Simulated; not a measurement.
# Bi3Pt3, a composed functional: a self-consistent calculation at fixed positions

Program: an electronic-structure code (development build), plane waves with its own PAW datasets. The cell is a known structure type with other elements put in, at an estimated volume, with no exact symmetry. It was generated, and needn't be a real material.

## Input

Lengths are in Å, energies in eV and positions fractional. Keys for the starting density, mixing and convergence are left out.

```yaml
crystal:
  lattice:
    - [2.83371817, 4.75194184, -0.01068443]
    - [-2.81374319, 4.74040956, -0.00894208]
    - [-0.00144153, -0.00937891, 4.57824885]
  atoms:
    - { symbol: Bi, position: [0.527219, 0.479627, 0.982665] }
    - { symbol: Bi, position: [0.485596, 0.989276, 0.044952] }
    - { symbol: Bi, position: [0.969518, 0.538629, 0.027349] }
    - { symbol: Pt, position: [0.996221, 0.981153, 0.925003] }
    - { symbol: Pt, position: [0.313477, 0.359796, 0.495036] }
    - { symbol: Pt, position: [0.698243, 0.650215, 0.488553] }
kpoints:
  mp_grid: { grid: [4, 4, 4], shift: [0.0, 0.0, 0.5] }
magnetization:
  spin_polarized: false
scf:
  occupations: { method: fermi_dirac, width: 0.0307 }
  lower_state_search: "off"
hamiltonian:
  pseudopotentials: { kind: paw }
  xc: { exchange: { b88: 0.61, rpbe: 0.39 }, correlation: pbe }
basis:
  ecutwfc: 420
```

## Result

- Free energy: -74940.4300 eV per cell, -12490.0717 eV per atom (its zero depends on the PAW datasets)
- Energy extrapolated to zero smearing: -74940.4275 eV per cell
- Valence electrons: 99
- k-points at the start of the run: 32
- Spin: not polarised

Electrons near each atom are the smooth valence density's integral over a sphere (radii in Å: Bi 1.40, Pt 1.40). The spheres may overlap, only waves up to 11 Å⁻¹ are summed, and the values aren't ionic charges.

| Atom | Electrons |
|---|---|
| Bi 1 | 13.30 |
| Bi 2 | 13.28 |
| Bi 3 | 13.45 |
| Pt 4 | 17.12 |
| Pt 5 | 17.07 |
| Pt 6 | 17.24 |

Long-wave Fourier components of the smooth valence density, as its integral over the cell times exp(-iG·r), in electrons:

| h k l | d, Å | Re | Im |
|---|---|---|---|
| 1 0 0 | 4.862 | -6.97 | 3.79 |
| 0 1 0 | 4.845 | -14.2 | 4.34 |
| 1 1 0 | 4.746 | -11.8 | 1.46 |
| 0 0 1 | 4.578 | 16.3 | 1.21 |
| 1 0 -1 | 3.338 | 10.3 | -3.48 |
| 0 1 -1 | 3.330 | 16.1 | -1.82 |
| 1 0 1 | 3.329 | 10.8 | 8.13 |
| 0 1 1 | 3.325 | 16.9 | 6.53 |
| 1 1 -1 | 3.302 | 16.0 | -11.4 |
| 1 1 1 | 3.288 | 13.2 | 10.1 |
| 1 -1 0 | 2.824 | 22.9 | -6.52 |
| 2 1 0 | 2.765 | 22.4 | 1.88 |
| 1 2 0 | 2.756 | 22.3 | -3.60 |
| 2 0 0 | 2.431 | 13.0 | 2.70 |

This state isn't known to be the ground state.
